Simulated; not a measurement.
# Se2Mn, a composed functional: a self-consistent calculation at fixed positions

Program: an electronic-structure code (development build), plane waves with its own PAW datasets. The cell is a crystal's, with a point defect. It was generated, and needn't be a real material.

## Input

Lengths are in Å, energies in eV and positions fractional. Keys for the starting density, mixing and convergence are left out.

```yaml
crystal:
  lattice:
    - [-2.851654, 5.534444, 2.737771]
    - [2.669737, -0.045583, 2.64702]
    - [2.664925, 2.694243, -0.04077]
  atoms:
    - { symbol: Se, position: [0.235615, 0.752438, 0.522688] }
    - { symbol: Se, position: [0.76063, 0.260106, 0.47268] }
    - { symbol: Mn, position: [0.013269, 0.00219, 0.983743], spin: 4.5 }
kpoints:
  mp_grid: { grid: [2, 3, 4], shift: [0, 0, 0] }
magnetization:
  spin_polarized: true
scf:
  occupations: { method: fermi_dirac }
hamiltonian:
  pseudopotentials: { kind: paw }
  xc: { preset: r2scan0, exx: 0.232 }
basis:
  ecutwfc: 500
```

## Result

The hybrid ran on the mesh above. Its free energy and density were then corrected to a 3×6×6 mesh, by adding the change that an r2SCAN run showed between the two meshes.

- Free energy: -14859.0193 eV per cell, -4953.0064 eV per atom (its zero depends on the PAW datasets)
- Valence electrons: 47
- k-points at the start of the run: 14
- Spin: collinear
- Total spin moment of the cell: about 3.0 μB

Electrons near each atom are the smooth valence density's integral over a sphere (radii in Å: Se 1.40, Mn 1.40). The spheres may overlap, only waves up to 11 Å⁻¹ are summed, and the values aren't ionic charges. The spin moments are the program's own, from other spheres that don't overlap.

| Atom | Electrons | Spin moment, μB |
|---|---|---|
| Se 1 | 14.92 | -0.44 |
| Se 2 | 14.81 | -0.61 |
| Mn 3 | 13.94 | 4.19 |

Long-wave Fourier components of the smooth valence density, as its integral over the cell times exp(-iG·r), in electrons:

| h k l | d, Å | Re | Im |
|---|---|---|---|
| 1 0 0 | 6.412 | 15.7 | -1.10 |
| 1 0 1 | 3.274 | 12.5 | 0.27 |
| 0 1 0 | 3.232 | 10.1 | -0.10 |
| 0 1 1 | 3.212 | 7.59 | 0.99 |
| 2 0 0 | 3.206 | -11.8 | -2.30 |
| 1 -1 0 | 3.135 | -11.7 | -1.88 |
| 0 0 1 | 3.129 | -11.6 | 0.76 |
| 1 1 1 | 3.066 | -11.6 | 0.35 |
| 2 0 1 | 2.741 | 30.0 | 0.15 |
| 1 -1 -1 | 2.711 | 29.2 | -0.93 |
| 1 1 0 | 2.689 | 29.5 | -1.48 |
| 2 -1 0 | 2.528 | 6.44 | -1.57 |
| 1 0 -1 | 2.503 | 4.41 | -1.66 |
| 2 1 1 | 2.466 | 8.45 | -0.69 |

This state isn't known to be the ground state.
